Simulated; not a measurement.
# Tl3Pd3Gd3, PBE: a self-consistent calculation at fixed positions

Program: an electronic-structure code (development build), plane waves with its own PAW datasets. The cell matches entry 1523616 of the Crystallography Open Database, at 0.980 times its volume per atom.

## Input

Lengths are in Å, energies in eV and positions fractional. Keys for the starting density, mixing and convergence are left out.

```yaml
crystal:
  lattice:
    - [3.856297, 6.679299, 0.0]
    - [-3.856297, 6.679299, 0.0]
    - [0.0, 0.0, 3.78082]
  atoms:
    - { symbol: Tl, position: [0.245, 0.755, 0.0] }
    - { symbol: Tl, position: [0.755, 0.0, 0.0] }
    - { symbol: Tl, position: [0.0, 0.245, 0.0] }
    - { symbol: Pd, position: [0.0, 0.0, 0.5] }
    - { symbol: Pd, position: [0.3333, 0.3334, 0.0] }
    - { symbol: Pd, position: [0.6667, 0.6666, 0.0] }
    - { symbol: Gd, position: [0.585, 0.415, 0.5] }
    - { symbol: Gd, position: [0.415, 0.0, 0.5] }
    - { symbol: Gd, position: [0.0, 0.585, 0.5] }
kpoints:
  mp_grid: { grid: [3, 3, 5], shift: [0.0, 0.0, 0.5] }
magnetization:
  spin_polarized: false
scf:
  occupations: { method: fermi_dirac }
  lower_state_search: "off"
hamiltonian:
  pseudopotentials: { kind: paw }
  xc: pbe
basis:
  ecutwfc: 420
```

## Result

- Free energy: -83231.8876 eV per cell, -9247.9875 eV per atom (its zero depends on the PAW datasets)
- Energy extrapolated to zero smearing: -83230.6013 eV per cell
- Valence electrons: 147
- k-points at the start of the run: 12
- Spin: not polarised

Electrons near each atom are the smooth valence density's integral over a sphere (radii in Å: Tl 1.40, Pd 1.40, Gd 1.40). The spheres may overlap, only waves up to 11 Å⁻¹ are summed, and the values aren't ionic charges.

| Atom | Electrons |
|---|---|
| Tl 1 | 11.50 |
| Tl 2 | 11.50 |
| Tl 3 | 11.50 |
| Pd 4 | 17.57 |
| Pd 5 | 17.35 |
| Pd 6 | 17.35 |
| Gd 7 | 15.89 |
| Gd 8 | 15.89 |
| Gd 9 | 15.89 |

Long-wave Fourier components of the smooth valence density, as its integral over the cell times exp(-iG·r), in electrons:

| h k l | d, Å | Re | Im |
|---|---|---|---|
| 0 1 0 | 6.679 | 0.55 | 0.00 |
| 1 0 0 | 6.679 | 0.56 | 0.00 |
| 1 1 0 | 6.679 | 0.56 | 0.00 |
| 1 2 0 | 3.856 | 17.5 | -7.08 |
| 1 -1 0 | 3.856 | 17.5 | -7.08 |
| 2 1 0 | 3.856 | 17.5 | 7.08 |
| 0 0 1 | 3.781 | 1.88 | 0.00 |
| 0 2 0 | 3.340 | 14.8 | 0.00 |
| 2 0 0 | 3.340 | 14.8 | 0.00 |
| 2 2 0 | 3.340 | 14.8 | 0.00 |
| 0 1 1 | 3.290 | -8.82 | 0.00 |
| 0 1 -1 | 3.290 | -8.82 | 0.00 |
| 1 0 1 | 3.290 | -8.80 | 0.00 |
| 1 0 -1 | 3.290 | -8.80 | 0.00 |

This state isn't known to be the ground state.
